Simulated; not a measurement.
# HAl, r2SCANh: a self-consistent calculation at fixed positions

Program: an electronic-structure code (development build), plane waves with its own PAW datasets. The cell is a known structure type with other elements put in, at an estimated volume. It was generated, and needn't be a real material.

## Input

Lengths are in Å, energies in eV and positions fractional. Keys for the starting density, mixing and convergence are left out.

```yaml
crystal:
  lattice:
    - [0.0, 2.383916, 2.383916]
    - [2.383916, 0.0, 2.383916]
    - [2.383916, 2.383916, 0.0]
  atoms:
    - { symbol: H, position: [0.0, 0.0, 0.0] }
    - { symbol: Al, position: [0.5, 0.5, 0.5] }
kpoints:
  mp_grid: { grid: [4, 4, 4], shift: [0, 0, 0] }
magnetization:
  spin_polarized: false
scf:
  occupations: { method: fermi_dirac, width: 0.0574 }
hamiltonian:
  pseudopotentials: { kind: paw }
  xc: r2scanh
basis:
  ecutwfc: 500
```

## Result

The hybrid ran on the mesh above. Its free energy and density were then corrected to a 6×6×6 mesh, by adding the change that an r2SCAN run showed between the two meshes.

- Free energy: -554.7031 eV per cell, -277.3515 eV per atom (its zero depends on the PAW datasets)
- Valence electrons: 4
- k-points at the start of the run: 8
- Spin: not polarised

Electrons near each atom are the smooth valence density's integral over a sphere (radii in Å: H 0.66, Al 1.40). The spheres may overlap, only waves up to 11 Å⁻¹ are summed, and the values aren't ionic charges.

| Atom | Electrons |
|---|---|
| H 1 | 0.54 |
| Al 2 | 1.67 |

Long-wave Fourier components of the smooth valence density, as its integral over the cell times exp(-iG·r), in electrons:

| h k l | d, Å | Re | Im |
|---|---|---|---|
| 0 0 1 | 2.753 | 0.36 | 0.00 |
| 0 1 0 | 2.753 | 0.36 | 0.00 |
| 1 0 0 | 2.753 | 0.36 | 0.00 |
| 1 1 1 | 2.753 | 0.36 | 0.00 |
| 0 1 1 | 2.384 | 0.54 | 0.00 |
| 1 0 1 | 2.384 | 0.54 | 0.00 |
| 1 1 0 | 2.384 | 0.54 | 0.00 |
| 0 1 -1 | 1.686 | 0.14 | 0.00 |
| 1 0 -1 | 1.686 | 0.14 | 0.00 |
| 1 1 2 | 1.686 | 0.14 | 0.00 |
| 1 2 1 | 1.686 | 0.14 | 0.00 |
| 1 -1 0 | 1.686 | 0.14 | 0.00 |
| 2 1 1 | 1.686 | 0.14 | 0.00 |
| 0 1 2 | 1.438 | 0.24 | 0.00 |

This state isn't known to be the ground state.
